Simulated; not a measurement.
# GeRbI3, r2SCAN: a self-consistent calculation at fixed positions

Program: an electronic-structure code (development build), plane waves with its own PAW datasets. The cell matches entry 1535399 of the Crystallography Open Database, at 1.008 times its volume per atom.

## Input

Lengths are in Å, energies in eV and positions fractional. Keys for the starting density, mixing and convergence are left out.

```yaml
crystal:
  lattice:
    - [6.00958, 0.0, 0.0]
    - [0.0, 6.00958, 0.0]
    - [0.0, 0.0, 6.00958]
  atoms:
    - { symbol: Ge, position: [0.0, 0.0, 0.0] }
    - { symbol: Rb, position: [0.5, 0.5, 0.5] }
    - { symbol: I, position: [0.5, 0.0, 0.0] }
    - { symbol: I, position: [0.0, 0.5, 0.0] }
    - { symbol: I, position: [0.0, 0.0, 0.5] }
kpoints:
  mp_grid: { grid: [3, 3, 3], shift: [0.0, 0.0, 0.0] }
magnetization:
  spin_polarized: false
scf:
  occupations: { method: fermi_dirac }
  lower_state_search: "off"
hamiltonian:
  pseudopotentials: { kind: paw }
  xc: r2scan
basis:
  ecutwfc: 500
```

## Result

- Free energy: -30169.4302 eV per cell, -6033.8860 eV per atom (its zero depends on the PAW datasets)
- Energy extrapolated to zero smearing: -30169.4302 eV per cell
- Valence electrons: 74
- k-points at the start of the run: 4
- Spin: not polarised

Electrons near each atom are the smooth valence density's integral over a sphere (radii in Å: Ge 1.40, Rb 1.40, I 1.40). The spheres may overlap, only waves up to 11 Å⁻¹ are summed, and the values aren't ionic charges.

| Atom | Electrons |
|---|---|
| Ge 1 | 12.45 |
| Rb 2 | 7.43 |
| I 3 | 15.07 |
| I 4 | 15.07 |
| I 5 | 15.07 |

Long-wave Fourier components of the smooth valence density, as the integral over the cell of the density times exp(-iG·r), in electrons:

| h k l | d, Å | Re | Im |
|---|---|---|---|
| 0 0 1 | 6.010 | 20.0 | 0.00 |
| 0 1 0 | 6.010 | 20.0 | 0.00 |
| 1 0 0 | 6.010 | 20.0 | 0.00 |
| 0 1 1 | 4.249 | 4.01 | 0.00 |
| 0 1 -1 | 4.249 | 4.01 | 0.00 |
| 1 0 1 | 4.249 | 4.01 | 0.00 |
| 1 0 -1 | 4.249 | 4.01 | 0.00 |
| 1 1 0 | 4.249 | 4.01 | 0.00 |
| 1 -1 0 | 4.249 | 4.01 | 0.00 |
| 1 1 1 | 3.470 | -28.6 | 0.00 |
| 1 1 -1 | 3.470 | -28.6 | 0.00 |
| 1 -1 1 | 3.470 | -28.6 | 0.00 |
| 1 -1 -1 | 3.470 | -28.6 | 0.00 |
| 0 0 2 | 3.005 | 44.1 | 0.00 |

This state isn't known to be the ground state.
